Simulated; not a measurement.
# Br2Zr, a composed functional: a self-consistent calculation at fixed positions

Program: an electronic-structure code (development build), plane waves with its own PAW datasets. The cell is a known structure type with other elements put in, at an estimated volume. It was generated, and needn't be a real material.

## Input

Lengths are in Å, energies in eV and positions fractional. Keys for the starting density, mixing and convergence are left out.

```yaml
crystal:
  lattice:
    - [3.526044, 0.0, 0.0]
    - [-1.763022, 3.053646, 0.0]
    - [-1.763022, 1.017882, 6.735141]
  atoms:
    - { symbol: Br, position: [0.421, 0.579, 0.263] }
    - { symbol: Zr, position: [0.0, 0.0, 0.0] }
    - { symbol: Br, position: [0.246, 0.754, 0.738] }
kpoints:
  mp_grid: { grid: [6, 6, 3], shift: [0.0, 0.0, 0.5] }
magnetization:
  spin_polarized: false
scf:
  occupations: { method: fermi_dirac }
  lower_state_search: "off"
hamiltonian:
  pseudopotentials: { kind: paw }
  xc:
    exchange: { pbe: { weight: 1.0, kappa: 1.209, mu: 0.2012 } }
    correlation: pbe
basis:
  ecutwfc: 420
```

## Result

- Free energy: -9733.8135 eV per cell, -3244.6045 eV per atom (its zero depends on the PAW datasets)
- Energy extrapolated to zero smearing: -9733.8124 eV per cell
- Valence electrons: 26
- k-points at the start of the run: 34
- Spin: not polarised

Electrons near each atom are the smooth valence density's integral over a sphere (radii in Å: Br 1.40, Zr 1.40). The spheres may overlap, only waves up to 11 Å⁻¹ are summed, and the values aren't ionic charges.

| Atom | Electrons |
|---|---|
| Br 1 | 6.22 |
| Zr 2 | 10.12 |
| Br 3 | 6.22 |

Long-wave Fourier components of the smooth valence density, as the integral over the cell of the density times exp(-iG·r), in electrons:

| h k l | d, Å | Re | Im |
|---|---|---|---|
| 0 0 1 | 6.735 | 9.28 | 0.00 |
| 0 0 2 | 3.368 | -0.01 | 0.04 |
| 0 1 0 | 3.019 | 3.47 | 4.19 |
| 1 0 0 | 3.019 | 3.47 | -4.19 |
| 1 -1 -1 | 3.019 | 3.47 | 4.19 |
| 0 1 1 | 2.923 | 4.46 | 2.07 |
| 1 0 -1 | 2.923 | 4.46 | -2.07 |
| 1 -1 0 | 2.923 | 4.46 | 2.07 |
| 0 1 -1 | 2.613 | 6.15 | -2.20 |
| 1 0 1 | 2.613 | 6.15 | 2.20 |
| 1 -1 -2 | 2.613 | 6.15 | -2.20 |
| 0 1 2 | 2.436 | 6.01 | -2.84 |
| 1 0 -2 | 2.436 | 6.01 | 2.84 |
| 1 -1 1 | 2.436 | 6.01 | -2.84 |

This state isn't known to be the ground state.
